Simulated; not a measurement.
# Sb2Te4Sn, r2SCAN: a self-consistent calculation at fixed positions

Program: an electronic-structure code (development build), plane waves with its own PAW datasets. The cell matches entry 1541874 of the Crystallography Open Database, at 1.011 times its volume per atom.

## Input

Lengths are in Å, energies in eV and positions fractional. Keys for the starting density, mixing and convergence are left out.

```yaml
crystal:
  lattice:
    - [4.326131, 0.0, 0.0]
    - [-2.163066, 3.74654, 0.0]
    - [-2.163066, 1.248847, 13.952024]
  atoms:
    - { symbol: Sb, position: [0.432, 0.568, 0.296] }
    - { symbol: Sb, position: [0.568, 0.432, 0.704] }
    - { symbol: Te, position: [0.146, 0.854, 0.438] }
    - { symbol: Te, position: [0.854, 0.146, 0.562] }
    - { symbol: Sn, position: [0.0, 0.0, 0.0] }
    - { symbol: Te, position: [0.284, 0.716, 0.852] }
    - { symbol: Te, position: [0.716, 0.284, 0.148] }
kpoints:
  mp_grid: { grid: [5, 5, 2], shift: [0.0, 0.0, 0.0] }
magnetization:
  spin_polarized: false
scf:
  occupations: { method: fermi_dirac }
  lower_state_search: "off"
hamiltonian:
  pseudopotentials: { kind: paw }
  xc: r2scan
basis:
  ecutwfc: 500
```

## Result

- Free energy: -47016.1962 eV per cell, -6716.5995 eV per atom (its zero depends on the PAW datasets)
- Energy extrapolated to zero smearing: -47016.1714 eV per cell
- Valence electrons: 108
- k-points at the start of the run: 18
- Spin: not polarised

Electrons near each atom are the smooth valence density's integral over a sphere (radii in Å: Sb 1.40, Te 1.40, Sn 1.40). The spheres may overlap, only waves up to 11 Å⁻¹ are summed, and the values aren't ionic charges.

| Atom | Electrons |
|---|---|
| Sb 1 | 12.84 |
| Sb 2 | 12.84 |
| Te 3 | 14.04 |
| Te 4 | 14.04 |
| Sn 5 | 11.99 |
| Te 6 | 14.03 |
| Te 7 | 14.03 |

Long-wave Fourier components of the smooth valence density, as its integral over the cell times exp(-iG·r), in electrons:

| h k l | d, Å | Re | Im |
|---|---|---|---|
| 0 0 1 | 13.952 | -4.87 | 0.00 |
| 0 0 2 | 6.976 | 2.19 | 0.00 |
| 0 0 3 | 4.651 | -4.78 | 0.00 |
| 1 -1 -1 | 3.732 | -0.52 | 0.00 |
| 0 1 0 | 3.732 | -0.52 | 0.00 |
| 1 0 0 | 3.732 | -0.52 | 0.00 |
| 0 1 1 | 3.688 | -2.80 | 0.00 |
| 1 -1 0 | 3.688 | -2.81 | 0.00 |
| 1 0 -1 | 3.688 | -2.80 | 0.00 |
| 0 1 -1 | 3.527 | 2.04 | 0.00 |
| 1 -1 -2 | 3.527 | 2.04 | 0.00 |
| 1 0 1 | 3.527 | 2.04 | 0.00 |
| 0 0 4 | 3.488 | -0.60 | 0.00 |
| 0 1 2 | 3.420 | -1.53 | 0.00 |

This state isn't known to be the ground state.
